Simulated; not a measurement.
# SmCo5, r2SCAN: a self-consistent calculation at fixed positions

Program: an electronic-structure code (development build), plane waves with its own PAW datasets. The cell is disordered. It was generated, and needn't be a real material.

## Input

Lengths are in Å, energies in eV and positions fractional. Keys for the starting density, mixing and convergence are left out.

```yaml
crystal:
  lattice:
    - [4.238542, 0.655067, -0.408764]
    - [-0.408618, 4.580689, 0.096282]
    - [-0.378178, -0.100454, 4.413323]
  atoms:
    - { symbol: Sm, position: [0.219264, 0.782808, 0.306964] }
    - { symbol: Co, position: [0.476999, 0.999603, 0.851913] }
    - { symbol: Co, position: [0.715373, 0.143912, 0.441081] }
    - { symbol: Co, position: [0.427794, 0.49549, 0.846879] }
    - { symbol: Co, position: [0.934738, 0.235879, 0.950292] }
    - { symbol: Co, position: [0.877417, 0.695054, 0.744534] }
kpoints:
  mp_grid: { grid: [4, 4, 4], shift: [0.5, 0.0, 0.5] }
magnetization:
  spin_polarized: false
scf:
  occupations: { method: fermi_dirac, width: 0.0125 }
  lower_state_search: standard
hamiltonian:
  pseudopotentials: { kind: paw }
  xc: r2scan
basis:
  ecutwfc: 500
```

## Result

- Free energy: -33906.0884 eV per cell, -5651.0147 eV per atom (its zero depends on the PAW datasets)
- Energy extrapolated to zero smearing: -33906.0830 eV per cell
- Valence electrons: 101
- k-points at the start of the run: 32
- Spin: not polarised

Electrons near each atom are the smooth valence density's integral over a sphere (radii in Å: Sm 1.40, Co 1.39). The spheres may overlap, only waves up to 11 Å⁻¹ are summed, and the values aren't ionic charges.

| Atom | Electrons |
|---|---|
| Sm 1 | 14.02 |
| Co 2 | 17.12 |
| Co 3 | 16.66 |
| Co 4 | 17.00 |
| Co 5 | 16.98 |
| Co 6 | 17.03 |

Long-wave Fourier components of the smooth valence density, as its integral over the cell times exp(-iG·r), in electrons:

| h k l | d, Å | Re | Im |
|---|---|---|---|
| 0 1 0 | 4.590 | 7.92 | -1.15 |
| 0 0 1 | 4.356 | 12.8 | 26.7 |
| 1 0 0 | 4.228 | -4.62 | 10.4 |
| 1 0 -1 | 3.356 | 7.26 | -0.79 |
| 1 1 0 | 3.214 | 10.7 | 8.40 |
| 0 1 1 | 3.188 | -9.87 | -15.5 |
| 0 1 -1 | 3.133 | -3.26 | 2.46 |
| 1 -1 0 | 3.015 | -19.2 | 6.07 |
| 1 0 1 | 2.790 | -8.45 | -15.0 |
| 1 1 -1 | 2.759 | -3.07 | 3.22 |
| 1 -1 -1 | 2.662 | 4.10 | -4.53 |
| 1 1 1 | 2.443 | -6.23 | -33.5 |
| 1 -1 1 | 2.329 | 10.5 | 20.0 |
| 0 2 0 | 2.295 | -5.66 | -15.9 |

This state isn't known to be the ground state.
